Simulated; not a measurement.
# C4Nd4Zn2, a composed functional: a self-consistent calculation at fixed positions

Program: an electronic-structure code (development build), plane waves with its own PAW datasets. The cell is a known structure type with other elements put in, then strained and with its atoms displaced. It was generated, and needn't be a real material.

## Input

Lengths are in Å, energies in eV and positions fractional. Keys for the starting density, mixing and convergence are left out.

```yaml
crystal:
  lattice:
    - [7.554153, 0.010795, -0.209289]
    - [0.010795, 7.665052, -0.120311]
    - [-0.10327, -0.059365, 3.687549]
  atoms:
    - { symbol: C, position: [0.377717, 0.879851, 0.016811] }
    - { symbol: C, position: [0.125427, 0.38341, 0.969901] }
    - { symbol: C, position: [0.632827, 0.126799, 0.984331] }
    - { symbol: C, position: [0.883958, 0.616084, 0.996774] }
    - { symbol: Nd, position: [0.173907, 0.695246, 0.53002] }
    - { symbol: Nd, position: [0.354714, 0.168639, 0.490012] }
    - { symbol: Nd, position: [0.822828, 0.301382, 0.500416] }
    - { symbol: Nd, position: [0.661288, 0.841571, 0.490071] }
    - { symbol: Zn, position: [0.998255, 0.010389, 0.980266] }
    - { symbol: Zn, position: [0.483314, 0.495112, 0.99844] }
kpoints:
  mp_grid: { grid: [3, 3, 5], shift: [0.0, 0.5, 0.5] }
magnetization:
  spin_polarized: false
scf:
  occupations: { method: fermi_dirac }
  lower_state_search: "off"
hamiltonian:
  pseudopotentials: { kind: paw }
  xc: { exchange: { rpw86: 0.85, pbe: 0.15 }, correlation: pbe }
basis:
  ecutwfc: 420
```

## Result

- Free energy: -37219.1864 eV per cell, -3721.9186 eV per atom (its zero depends on the PAW datasets)
- Energy extrapolated to zero smearing: -37218.0971 eV per cell
- Valence electrons: 96
- k-points at the start of the run: 23
- Spin: not polarised

Electrons near each atom are the smooth valence density's integral over a sphere (radii in Å: C 1.06, Nd 1.40, Zn 1.40). The spheres may overlap, only waves up to 11 Å⁻¹ are summed, and the values aren't ionic charges.

| Atom | Electrons |
|---|---|
| C 1 | 3.36 |
| C 2 | 3.23 |
| C 3 | 3.40 |
| C 4 | 3.22 |
| Nd 5 | 11.41 |
| Nd 6 | 11.45 |
| Nd 7 | 11.43 |
| Nd 8 | 11.44 |
| Zn 9 | 11.04 |
| Zn 10 | 11.00 |

Long-wave Fourier components of the smooth valence density, as its integral over the cell times exp(-iG·r), in electrons:

| h k l | d, Å | Re | Im |
|---|---|---|---|
| 0 1 0 | 7.662 | 4.37 | -1.69 |
| 1 0 0 | 7.545 | -2.61 | -0.23 |
| 1 1 0 | 5.380 | 7.78 | 3.10 |
| 1 -1 0 | 5.372 | 1.04 | 1.53 |
| 0 2 0 | 3.831 | -1.43 | -0.44 |
| 2 0 0 | 3.773 | 3.20 | 2.55 |
| 0 0 1 | 3.682 | -2.54 | 2.37 |
| 1 2 0 | 3.418 | -12.5 | -2.61 |
| 1 -2 0 | 3.414 | 10.4 | 1.14 |
| 2 1 0 | 3.387 | 16.0 | -2.73 |
| 1 0 -1 | 3.384 | 0.73 | -4.06 |
| 2 -1 0 | 3.383 | -15.9 | -0.28 |
| 0 1 -1 | 3.360 | -2.47 | -0.10 |
| 0 1 1 | 3.278 | -3.50 | -0.83 |

This state isn't known to be the ground state.
